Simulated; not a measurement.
# Pb2SrAl2, PBE: a self-consistent calculation at fixed positions

Program: an electronic-structure code (development build), plane waves with its own PAW datasets. The cell matches entry 7222882 of the Crystallography Open Database, at 0.980 times its volume per atom.

## Input

Lengths are in Å, energies in eV and positions fractional. Keys for the starting density, mixing and convergence are left out.

```yaml
crystal:
  lattice:
    - [0.0, 4.429692, 0.0]
    - [4.429692, 0.0, 0.0]
    - [2.214846, 2.214846, -5.556979]
  atoms:
    - { symbol: Pb, position: [0.378, 0.378, 0.244] }
    - { symbol: Pb, position: [0.622, 0.622, 0.756] }
    - { symbol: Sr, position: [0.0, 0.0, 0.0] }
    - { symbol: Al, position: [0.75, 0.25, 0.5] }
    - { symbol: Al, position: [0.25, 0.75, 0.5] }
kpoints:
  mp_grid: { grid: [5, 5, 3], shift: [0.5, 0.5, 0.0] }
magnetization:
  spin_polarized: false
scf:
  occupations: { method: fermi_dirac }
  lower_state_search: "off"
hamiltonian:
  pseudopotentials: { kind: paw }
  xc: pbe
basis:
  ecutwfc: 420
```

## Result

- Free energy: -28430.2110 eV per cell, -5686.0422 eV per atom (its zero depends on the PAW datasets)
- Energy extrapolated to zero smearing: -28430.1843 eV per cell
- Valence electrons: 44
- k-points at the start of the run: 24
- Spin: not polarised

Electrons near each atom are the smooth valence density's integral over a sphere (radii in Å: Pb 1.40, Sr 1.40, Al 1.40). The spheres may overlap, only waves up to 11 Å⁻¹ are summed, and the values aren't ionic charges.

| Atom | Electrons |
|---|---|
| Pb 1 | 12.49 |
| Pb 2 | 12.49 |
| Sr 3 | 8.12 |
| Al 4 | 2.29 |
| Al 5 | 2.29 |

Long-wave Fourier components of the smooth valence density, as its integral over the cell times exp(-iG·r), in electrons:

| h k l | d, Å | Re | Im |
|---|---|---|---|
| 0 0 1 | 5.557 | 4.64 | 0.00 |
| 0 1 0 | 4.115 | -7.81 | 0.00 |
| 0 1 1 | 4.115 | -7.82 | 0.00 |
| 1 0 0 | 4.115 | -7.81 | 0.00 |
| 1 0 1 | 4.115 | -7.82 | 0.00 |
| 1 1 1 | 3.132 | 19.3 | 0.00 |
| 1 -1 0 | 3.132 | 19.3 | 0.00 |
| 0 1 2 | 2.842 | 13.7 | 0.00 |
| 0 1 -1 | 2.842 | 13.7 | 0.00 |
| 1 0 2 | 2.842 | 13.7 | 0.00 |
| 1 0 -1 | 2.842 | 13.7 | 0.00 |
| 0 0 2 | 2.779 | -9.09 | 0.00 |
| 1 1 0 | 2.729 | 5.16 | 0.00 |
| 1 1 2 | 2.729 | 5.15 | 0.00 |

This state isn't known to be the ground state.
